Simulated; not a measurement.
# Au3Cd3Ce3, r2SCAN: a self-consistent calculation at fixed positions

Program: an electronic-structure code (development build), plane waves with its own PAW datasets. The cell is a slab in vacuum. It was generated, and needn't be a real material.

## Input

Lengths are in Å, energies in eV and positions fractional. Keys for the starting density, mixing and convergence are left out.

```yaml
crystal:
  lattice:
    - [7.543636, 0.0, 0.0]
    - [-3.757545, -6.51953, 0.0]
    - [0.0, 0.0, 19.338918]
  atoms:
    - { symbol: Au, position: [0.995994, 0.000497, 0.45785152] }
    - { symbol: Cd, position: [0.251451, 0.000383, 0.54815829] }
    - { symbol: Cd, position: [0.978799, 0.254956, 0.55479212] }
    - { symbol: Cd, position: [0.747656, 0.739487, 0.56047179] }
    - { symbol: Au, position: [0.325789, 0.642464, 0.55945704] }
    - { symbol: Au, position: [0.677766, 0.339933, 0.55113233] }
    - { symbol: Ce, position: [0.595165, 0.015199, 0.45614479] }
    - { symbol: Ce, position: [0.992071, 0.587448, 0.43952821] }
    - { symbol: Ce, position: [0.411306, 0.420123, 0.44934164] }
kpoints:
  mp_grid: { grid: [3, 3, 1], shift: [0.5, 0.5, 0.0] }
magnetization:
  spin_polarized: false
scf:
  occupations: { method: methfessel_paxton, width: 0.1469 }
  lower_state_search: standard
hamiltonian:
  pseudopotentials: { kind: paw }
  xc: r2scan
efield:
  axis: 3
  dipole_correction: true
basis:
  ecutwfc: 500
```

## Result

- Free energy: -84061.0900 eV per cell, -9340.1211 eV per atom (its zero depends on the PAW datasets)
- Energy extrapolated to zero smearing: -84061.0966 eV per cell
- Valence electrons: 153
- k-points at the start of the run: 5
- Spin: not polarised

Electrons near each atom are the smooth valence density's integral over a sphere (radii in Å: Au 1.40, Cd 1.40, Ce 1.40). The spheres may overlap, only waves up to 11 Å⁻¹ are summed, and the values aren't ionic charges.

| Atom | Electrons |
|---|---|
| Au 1 | 17.95 |
| Cd 2 | 18.80 |
| Cd 3 | 18.83 |
| Cd 4 | 18.75 |
| Au 5 | 17.84 |
| Au 6 | 17.95 |
| Ce 7 | 9.29 |
| Ce 8 | 9.25 |
| Ce 9 | 9.27 |

Long-wave Fourier components of the smooth valence density, as the integral over the cell of the density times exp(-iG·r), in electrons:

| h k l | d, Å | Re | Im |
|---|---|---|---|
| 0 0 1 | 19.339 | -142 | 16.7 |
| 0 0 2 | 9.669 | 113 | -30.9 |
| 1 0 0 | 6.536 | 12.9 | 3.83 |
| 1 -1 0 | 6.523 | 9.62 | 0.12 |
| 0 1 0 | 6.519 | 6.85 | -1.79 |
| 0 0 3 | 6.446 | -73.2 | 40.2 |
| 1 0 1 | 6.192 | -13.4 | -6.14 |
| 1 0 -1 | 6.192 | -11.0 | -0.70 |
| 1 -1 1 | 6.181 | -11.0 | -1.88 |
| 1 -1 -1 | 6.181 | -7.40 | 2.31 |
| 0 1 1 | 6.178 | -8.08 | -1.39 |
| 0 1 -1 | 6.178 | -6.61 | 5.84 |
| 1 0 2 | 5.415 | 12.4 | 7.21 |
| 1 0 -2 | 5.415 | 8.07 | -2.59 |

This state isn't known to be the ground state. Spin polarisation was switched off, and a magnetic state may lie much lower.
